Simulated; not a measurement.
# Cu2O4Cs4, r2SCAN: a self-consistent calculation at fixed positions

Program: an electronic-structure code (development build), plane waves with its own PAW datasets. The cell matches entry 1536867 of the Crystallography Open Database, at 1.006 times its volume per atom.

## Input

Lengths are in Å, energies in eV and positions fractional. Keys for the starting density, mixing and convergence are left out.

```yaml
crystal:
  lattice:
    - [0.0, 3.98496438, 0.0]
    - [1.99248219, -1.99248219, 7.29407801]
    - [-3.98496438, 0.0, 14.58815601]
  atoms:
    - { symbol: Cu, position: [0.0, 0.0, 0.0] }
    - { symbol: Cu, position: [0.5, 0.0, 0.5] }
    - { symbol: O, position: [0.25, 0.5, 0.75] }
    - { symbol: O, position: [0.75, 0.5, 0.25] }
    - { symbol: O, position: [0.0, 0.0, 0.5] }
    - { symbol: O, position: [0.5, 0.0, 0.0] }
    - { symbol: Cs, position: [0.375, 0.75, 0.875] }
    - { symbol: Cs, position: [0.875, 0.75, 0.375] }
    - { symbol: Cs, position: [0.125, 0.25, 0.625] }
    - { symbol: Cs, position: [0.625, 0.25, 0.125] }
kpoints:
  mp_grid: { grid: [5, 5, 3], shift: [0.0, 0.0, 0.5] }
magnetization:
  spin_polarized: true
scf:
  occupations: { method: fermi_dirac }
hamiltonian:
  pseudopotentials: { kind: paw }
  xc: r2scan
basis:
  ecutwfc: 500
```

## Result

- Free energy: -38261.2956 eV per cell, -3826.1296 eV per atom (its zero depends on the PAW datasets)
- Energy extrapolated to zero smearing: -38261.2185 eV per cell
- Valence electrons: 98
- k-points at the start of the run: 38 (the crystal's symmetry wasn't imposed)
- Spin: collinear
- Total spin moment of the cell: about -2.1 μB

Electrons near each atom are the smooth valence density's integral over a sphere (radii in Å: Cu 1.40, O 0.95, Cs 1.40). The spheres may overlap, only waves up to 11 Å⁻¹ are summed, and the values aren't ionic charges. The spin moments are the program's own, from other spheres that don't overlap.

| Atom | Electrons | Spin moment, μB |
|---|---|---|
| Cu 1 | 18.69 | -0.09 |
| Cu 2 | 18.69 | -0.09 |
| O 3 | 5.44 | -0.50 |
| O 4 | 5.44 | -0.50 |
| O 5 | 5.44 | -0.49 |
| O 6 | 5.44 | -0.49 |
| Cs 7 | 7.03 | 0.00 |
| Cs 8 | 7.03 | 0.00 |
| Cs 9 | 7.03 | 0.00 |
| Cs 10 | 7.03 | 0.00 |

Long-wave Fourier components of the smooth valence density, as its integral over the cell times exp(-iG·r), in electrons:

| h k l | d, Å | Re | Im |
|---|---|---|---|
| 0 1 2 | 7.294 | 30.5 | 0.00 |
| 0 1 0 | 3.844 | 31.5 | 0.00 |
| 1 0 1 | 3.844 | 31.5 | 0.00 |
| 1 -1 -1 | 3.844 | 31.5 | 0.00 |
| 0 0 2 | 3.844 | 31.5 | 0.00 |
| 0 2 4 | 3.647 | 68.0 | 0.00 |
| 0 2 2 | 3.082 | 29.1 | 0.00 |
| 1 1 3 | 3.082 | 29.1 | 0.00 |
| 1 -2 -3 | 3.082 | 29.1 | 0.00 |
| 0 1 4 | 3.082 | 29.1 | 0.00 |
| 1 0 -1 | 2.818 | 1.06 | 0.00 |
| 1 -1 1 | 2.818 | 1.06 | 0.00 |
| 1 1 1 | 2.628 | 19.4 | 0.00 |
| 1 -2 -1 | 2.628 | 19.4 | 0.00 |

This state isn't known to be the ground state.
